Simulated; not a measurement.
# Ca7O8, LDA: a self-consistent calculation at fixed positions

Program: an electronic-structure code (development build), plane waves with its own PAW datasets. The cell is a crystal's, with a point defect. It was generated, and needn't be a real material.

## Input

Lengths are in Å, energies in eV and positions fractional. Keys for the starting density, mixing and convergence are left out.

```yaml
crystal:
  lattice:
    - [0.0, 4.7924846, 4.7924846]
    - [4.7924846, 0.0, 4.7924846]
    - [4.7924846, 4.7924846, 0.0]
  atoms:
    - { symbol: Ca, position: [0.0, 0.0, 0.5] }
    - { symbol: Ca, position: [0.0, 0.5, 0.0] }
    - { symbol: Ca, position: [0.0, 0.5, 0.5] }
    - { symbol: Ca, position: [0.5, 0.0, 0.0] }
    - { symbol: Ca, position: [0.5, 0.0, 0.5] }
    - { symbol: Ca, position: [0.5, 0.5, 0.0] }
    - { symbol: Ca, position: [0.5, 0.5, 0.5] }
    - { symbol: O, position: [0.25, 0.25, 0.25] }
    - { symbol: O, position: [0.25351103, 0.25351103, 0.74648897], spin: 0.3333 }
    - { symbol: O, position: [0.25351103, 0.74648897, 0.25351103], spin: 0.3333 }
    - { symbol: O, position: [0.25351103, 0.74648897, 0.74648897], spin: 0.3333 }
    - { symbol: O, position: [0.74648897, 0.25351103, 0.25351103], spin: 0.3333 }
    - { symbol: O, position: [0.74648897, 0.25351103, 0.74648897], spin: 0.3333 }
    - { symbol: O, position: [0.74648897, 0.74648897, 0.25351103], spin: 0.3333 }
    - { symbol: O, position: [0.75, 0.75, 0.75] }
kpoints:
  mp_grid: { grid: [3, 3, 3], shift: [0.0, 0.0, 0.0] }
magnetization:
  spin_polarized: true
scf:
  occupations: { method: fermi_dirac }
hamiltonian:
  pseudopotentials: { kind: paw }
  xc: lda
basis:
  ecutwfc: 420
```

## Result

- Free energy: -16870.6118 eV per cell, -1124.7075 eV per atom (its zero depends on the PAW datasets)
- Energy extrapolated to zero smearing: -16870.4809 eV per cell
- Valence electrons: 118
- k-points at the start of the run: 4
- Spin: collinear
- Total spin moment of the cell: about 1.7 μB

Electrons near each atom are the smooth valence density's integral over a sphere (radii in Å: Ca 1.40, O 0.95). The spheres may overlap, only waves up to 11 Å⁻¹ are summed, and the values aren't ionic charges. The spin moments are the program's own, from other spheres that don't overlap.

| Atom | Electrons | Spin moment, μB |
|---|---|---|
| Ca 1 | 8.66 | 0.00 |
| Ca 2 | 8.66 | 0.00 |
| Ca 3 | 8.66 | 0.00 |
| Ca 4 | 8.66 | 0.00 |
| Ca 5 | 8.66 | 0.00 |
| Ca 6 | 8.66 | 0.00 |
| Ca 7 | 8.77 | 0.01 |
| O 8 | 5.63 | 0.02 |
| O 9 | 5.54 | 0.27 |
| O 10 | 5.54 | 0.27 |
| O 11 | 5.54 | 0.27 |
| O 12 | 5.54 | 0.27 |
| O 13 | 5.54 | 0.27 |
| O 14 | 5.54 | 0.27 |
| O 15 | 5.63 | 0.02 |

Long-wave Fourier components of the smooth valence density, as its integral over the cell times exp(-iG·r), in electrons:

| h k l | d, Å | Re | Im |
|---|---|---|---|
| 0 0 1 | 5.534 | -8.75 | 0.00 |
| 0 1 0 | 5.534 | -8.75 | 0.00 |
| 1 0 0 | 5.534 | -8.75 | 0.00 |
| 1 1 1 | 5.534 | -8.75 | 0.00 |
| 0 1 1 | 4.793 | -7.55 | 0.00 |
| 1 0 1 | 4.793 | -7.55 | 0.00 |
| 1 1 0 | 4.793 | -7.55 | 0.00 |
| 0 1 -1 | 3.389 | -6.05 | 0.00 |
| 1 0 -1 | 3.389 | -6.05 | 0.00 |
| 1 1 2 | 3.389 | -6.05 | 0.00 |
| 1 2 1 | 3.389 | -6.05 | 0.00 |
| 1 -1 0 | 3.389 | -6.05 | 0.00 |
| 2 1 1 | 3.389 | -6.05 | 0.00 |
| 0 1 2 | 2.890 | -5.23 | 0.00 |

This state isn't known to be the ground state.
